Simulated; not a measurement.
# Tb4As4, PBE: a self-consistent calculation at fixed positions

Program: an electronic-structure code (development build), plane waves with its own PAW datasets. The cell is strained, with displaced atoms. It was generated, and needn't be a real material.

## Input

Lengths are in Å, energies in eV and positions fractional. Keys for the starting density, mixing and convergence are left out.

```yaml
crystal:
  lattice:
    - [-2.882482, 5.851506, 2.924953]
    - [2.907013, -2.897602, 5.818136]
    - [2.868213, 2.906655, 0.023926]
  atoms:
    - { symbol: Tb, position: [0.259582, 0.369417, 0.878346] }
    - { symbol: Tb, position: [0.252746, 0.869902, 0.396231] }
    - { symbol: Tb, position: [0.758533, 0.120764, 0.599614] }
    - { symbol: Tb, position: [0.746486, 0.641432, 0.130596] }
    - { symbol: As, position: [0.99335, 0.012682, 0.036882] }
    - { symbol: As, position: [0.991057, 0.487199, 0.489021] }
    - { symbol: As, position: [0.50666, 0.753131, 0.755072] }
    - { symbol: As, position: [0.482362, 0.241662, 0.27623] }
kpoints:
  mp_grid: { grid: [3, 3, 5], shift: [0.5, 0.5, 0.5] }
magnetization:
  spin_polarized: true
scf:
  occupations: { method: fermi_dirac }
hamiltonian:
  pseudopotentials: { kind: paw }
  xc: pbe
basis:
  ecutwfc: 420
```

## Result

- Free energy: -59211.0894 eV per cell, -7401.3862 eV per atom (its zero depends on the PAW datasets)
- Energy extrapolated to zero smearing: -59210.8033 eV per cell
- Valence electrons: 136
- k-points at the start of the run: 23
- Spin: collinear
- Total spin moment of the cell: about 11.9 μB

Electrons near each atom are the smooth valence density's integral over a sphere (radii in Å: Tb 1.40, As 1.40). The spheres may overlap, only waves up to 11 Å⁻¹ are summed, and the values aren't ionic charges. The spin moments are the program's own, from other spheres that don't overlap.

| Atom | Electrons | Spin moment, μB |
|---|---|---|
| Tb 1 | 16.76 | -5.87 |
| Tb 2 | 16.72 | 5.86 |
| Tb 3 | 16.80 | 5.87 |
| Tb 4 | 16.74 | 5.87 |
| As 5 | 14.32 | -0.01 |
| As 6 | 14.20 | -0.01 |
| As 7 | 14.30 | -0.01 |
| As 8 | 14.25 | -0.01 |

Long-wave Fourier components of the smooth valence density, as its integral over the cell times exp(-iG·r), in electrons:

| h k l | d, Å | Re | Im |
|---|---|---|---|
| 0 1 0 | 7.014 | 2.65 | -0.77 |
| 1 0 0 | 6.714 | -0.70 | 0.42 |
| 1 -1 0 | 5.330 | 3.67 | 3.72 |
| 1 1 0 | 4.480 | -2.83 | -1.30 |
| 1 0 1 | 3.926 | 1.61 | -4.23 |
| 0 0 1 | 3.887 | -4.62 | -4.21 |
| 0 2 0 | 3.507 | -3.90 | -0.48 |
| 1 -1 1 | 3.494 | 6.00 | 0.85 |
| 0 1 1 | 3.481 | -2.30 | -0.21 |
| 1 1 1 | 3.361 | -6.79 | 0.14 |
| 2 0 0 | 3.357 | -6.63 | 6.36 |
| 1 -2 0 | 3.354 | -6.13 | 2.23 |
| 0 1 -1 | 3.324 | -6.41 | 4.00 |
| 2 -1 0 | 3.254 | -5.93 | 3.00 |

This state isn't known to be the ground state. An open f shell has many self-consistent states, and a run often ends in a higher one.
